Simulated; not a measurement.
# Li4In4S8, a composed functional: a self-consistent calculation at fixed positions

Program: an electronic-structure code (development build), plane waves with its own PAW datasets. The cell is strained, with displaced atoms. It was generated, and needn't be a real material.

## Input

Lengths are in Å, energies in eV and positions fractional. Keys for the starting density, mixing and convergence are left out.

```yaml
crystal:
  lattice:
    - [6.701741, -0.011783, 0.003497]
    - [-0.012535, 7.14248, 0.01269]
    - [0.004348, 0.014833, 8.303328]
  atoms:
    - { symbol: Li, position: [0.578454, 0.075568, 0.384543] }
    - { symbol: Li, position: [0.559455, 0.587582, 0.100605] }
    - { symbol: Li, position: [0.083257, 0.900413, 0.607061] }
    - { symbol: Li, position: [0.075446, 0.406163, 0.883637] }
    - { symbol: In, position: [0.068606, 0.422026, 0.403197] }
    - { symbol: In, position: [0.054625, 0.933948, 0.125426] }
    - { symbol: In, position: [0.579053, 0.576647, 0.631491] }
    - { symbol: In, position: [0.566022, 0.089982, 0.872656] }
    - { symbol: S, position: [0.188292, 0.578979, 0.129008] }
    - { symbol: S, position: [0.195253, 0.099836, 0.384022] }
    - { symbol: S, position: [0.685119, 0.418984, 0.890349] }
    - { symbol: S, position: [0.689636, 0.908814, 0.644239] }
    - { symbol: S, position: [0.693903, 0.406667, 0.379305] }
    - { symbol: S, position: [0.673246, 0.913711, 0.111655] }
    - { symbol: S, position: [0.18593, 0.58479, 0.634402] }
    - { symbol: S, position: [0.182788, 0.093466, 0.871125] }
kpoints:
  mp_grid: { grid: [3, 3, 2], shift: [0.0, 0.0, 0.5] }
magnetization:
  spin_polarized: false
scf:
  occupations: { method: fermi_dirac, width: 0.0958 }
  lower_state_search: "off"
hamiltonian:
  pseudopotentials: { kind: paw }
  xc: { exchange: rpw86, correlation: none }
basis:
  ecutwfc: 420
```

## Result

- Free energy: -30324.4392 eV per cell, -1895.2774 eV per atom (its zero depends on the PAW datasets)
- Energy extrapolated to zero smearing: -30324.4392 eV per cell
- Valence electrons: 112
- k-points at the start of the run: 9
- Spin: not polarised

Electrons near each atom are the smooth valence density's integral over a sphere (radii in Å: Li 1.40, In 1.40, S 1.32). The spheres may overlap, only waves up to 11 Å⁻¹ are summed, and the values aren't ionic charges.

| Atom | Electrons |
|---|---|
| Li 1 | 2.63 |
| Li 2 | 2.80 |
| Li 3 | 2.71 |
| Li 4 | 2.76 |
| In 5 | 11.49 |
| In 6 | 11.33 |
| In 7 | 11.40 |
| In 8 | 11.49 |
| S 9 | 5.24 |
| S 10 | 5.32 |
| S 11 | 5.35 |
| S 12 | 5.36 |
| S 13 | 5.29 |
| S 14 | 5.33 |
| S 15 | 5.37 |
| S 16 | 5.31 |

Long-wave Fourier components of the smooth valence density, as the integral over the cell of the density times exp(-iG·r), in electrons:

| h k l | d, Å | Re | Im |
|---|---|---|---|
| 0 0 1 | 8.303 | -0.15 | 3.02 |
| 0 1 0 | 7.142 | -0.66 | -2.07 |
| 1 0 0 | 6.702 | 0.21 | 0.89 |
| 0 1 1 | 5.424 | 20.4 | -1.19 |
| 0 1 -1 | 5.405 | 20.8 | 1.63 |
| 1 0 1 | 5.218 | -11.3 | -18.6 |
| 1 0 -1 | 5.212 | 6.89 | 21.4 |
| 1 -1 0 | 4.896 | 1.17 | 0.45 |
| 1 1 0 | 4.879 | -1.16 | -0.09 |
| 1 -1 -1 | 4.220 | -1.96 | -7.27 |
| 1 -1 1 | 4.214 | -0.99 | -7.99 |
| 1 1 1 | 4.212 | 5.67 | 7.44 |
| 1 1 -1 | 4.200 | 5.38 | 10.3 |
| 0 0 2 | 4.152 | 4.08 | -0.33 |

This state isn't known to be the ground state.
